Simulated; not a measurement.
# FeO3Ba, r2SCANh: a self-consistent calculation at fixed positions

Program: an electronic-structure code (development build), plane waves with its own PAW datasets. The cell is strained, with displaced atoms. It was generated, and needn't be a real material.

## Input

Lengths are in Å, energies in eV and positions fractional. Keys for the starting density, mixing and convergence are left out.

```yaml
crystal:
  lattice:
    - [4.116133, 0.019278, -0.014194]
    - [0.019278, 4.007633, -0.172456]
    - [-0.014194, -0.172456, 4.128799]
  atoms:
    - { symbol: Fe, position: [0.472586, 0.543378, 0.511831], spin: 4.0 }
    - { symbol: O, position: [0.480356, 0.535287, 0.00727], spin: 0.0 }
    - { symbol: O, position: [0.94963, 0.486072, 0.49057], spin: 0.0 }
    - { symbol: O, position: [0.494949, 0.989229, 0.479435], spin: 0.0 }
    - { symbol: Ba, position: [0.001071, 0.964484, 0.006366], spin: 0.0 }
kpoints:
  mp_grid: { grid: [3, 3, 3], shift: [0, 0, 0] }
magnetization:
  spin_polarized: true
scf:
  occupations: { method: fermi_dirac }
hamiltonian:
  pseudopotentials: { kind: paw }
  xc: r2scanh
basis:
  ecutwfc: 500
```

## Result

The hybrid ran on the mesh above. Its free energy and density were then corrected to a 5×5×5 mesh, by adding the change that an r2SCAN run showed between the two meshes.

- Free energy: -12156.9667 eV per cell, -2431.3933 eV per atom (its zero depends on the PAW datasets)
- Valence electrons: 44
- k-points at the start of the run: 14
- Spin: collinear
- Total spin moment of the cell: about 4.1 μB

Electrons near each atom are the smooth valence density's integral over a sphere (radii in Å: Fe 1.40, O 0.95, Ba 1.40). The spheres may overlap, only waves up to 11 Å⁻¹ are summed, and the values aren't ionic charges. The spin moments are the program's own, from other spheres that don't overlap.

| Atom | Electrons | Spin moment, μB |
|---|---|---|
| Fe 1 | 15.78 | 3.39 |
| O 2 | 5.64 | 0.00 |
| O 3 | 5.63 | 0.03 |
| O 4 | 5.66 | 0.12 |
| Ba 5 | 7.40 | 0.01 |

Long-wave Fourier components of the smooth valence density, as its integral over the cell times exp(-iG·r), in electrons:

| h k l | d, Å | Re | Im |
|---|---|---|---|
| 0 0 1 | 4.117 | -12.5 | -0.48 |
| 1 0 0 | 4.116 | -12.6 | -1.38 |
| 0 1 0 | 3.997 | -12.1 | 5.63 |
| 0 1 -1 | 2.997 | 9.71 | -0.13 |
| 1 0 -1 | 2.920 | 9.55 | 0.47 |
| 1 0 1 | 2.902 | 9.85 | -0.38 |
| 1 1 0 | 2.880 | 9.84 | -3.06 |
| 1 -1 0 | 2.854 | 8.23 | 4.60 |
| 0 1 1 | 2.754 | 8.68 | -2.20 |
| 1 1 -1 | 2.436 | 3.52 | 1.81 |
| 1 -1 1 | 2.410 | 3.94 | -1.53 |
| 1 1 1 | 2.291 | 2.73 | 3.87 |
| 1 -1 -1 | 2.287 | 3.94 | -3.60 |
| 0 0 2 | 2.059 | 18.8 | -0.48 |

This state isn't known to be the ground state. A hybrid can settle in a wrong state on a partly filled d or f shell, so these values are doubtful.
